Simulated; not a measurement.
# PtSe2, HSE06 with spin-orbit coupling: a self-consistent calculation at fixed positions

Program: an electronic-structure code (development build), plane waves with its own PAW datasets. The cell matches entry 1539198 of the Crystallography Open Database, at 1.012 times its volume per atom.

## Input

Lengths are in Å, energies in eV and positions fractional. Keys for the starting density, mixing and convergence are left out.

```yaml
crystal:
  lattice:
    - [1.873007, 3.244142, 0.0]
    - [-1.873007, 3.244142, 0.0]
    - [0.0, 0.0, 5.092409]
  atoms:
    - { symbol: Pt, position: [0.0, 0.0, 0.0] }
    - { symbol: Se, position: [0.3333, 0.3334, 0.25] }
    - { symbol: Se, position: [0.6667, 0.6666, 0.75] }
kpoints:
  mp_grid: { grid: [3, 3, 2], shift: [0, 0, 0] }
magnetization:
  noncollinear: true
  spin_orbit: true
scf:
  occupations: { method: cold, width: 0.1862 }
hamiltonian:
  pseudopotentials: { kind: paw_fr }
  xc: hse06
basis:
  ecutwfc: 420
```

## Result

The hybrid ran on the mesh above. Its free energy and density were then corrected to a 6×6×4 mesh, by adding the change that a PBE run showed between the two meshes.

- Free energy: -23477.6683 eV per cell, -7825.8894 eV per atom (its zero depends on the PAW datasets)
- Valence electrons: 50
- k-points at the start of the run: 8
- Spin: spinor wavefunctions, with every site's spin moment under 0.01 μB

Electrons near each atom are the smooth valence density's integral over a sphere (radii in Å: Pt 1.40, Se 1.40). The spheres may overlap, only waves up to 11 Å⁻¹ are summed, and the values aren't ionic charges.

| Atom | Electrons |
|---|---|
| Pt 1 | 17.17 |
| Se 2 | 15.08 |
| Se 3 | 15.08 |

Long-wave Fourier components of the smooth valence density, as its integral over the cell times exp(-iG·r), in electrons:

| h k l | d, Å | Re | Im |
|---|---|---|---|
| 0 0 1 | 5.092 | 14.8 | 0.00 |
| 0 1 0 | 3.244 | 0.20 | 0.00 |
| 1 0 0 | 3.244 | 0.21 | 0.00 |
| 1 1 0 | 3.244 | 0.21 | 0.00 |
| 0 1 1 | 2.736 | -7.78 | 0.00 |
| 0 1 -1 | 2.736 | 27.5 | 0.00 |
| 1 0 1 | 2.736 | -7.79 | 0.00 |
| 1 0 -1 | 2.736 | 27.5 | 0.00 |
| 1 1 1 | 2.736 | 27.5 | 0.00 |
| 1 1 -1 | 2.736 | -7.79 | 0.00 |
| 0 0 2 | 2.546 | -10.2 | 0.00 |
| 0 1 2 | 2.003 | 14.1 | 0.00 |
| 0 1 -2 | 2.003 | 14.0 | 0.00 |
| 1 0 2 | 2.003 | 14.1 | 0.00 |

This state isn't known to be the ground state.
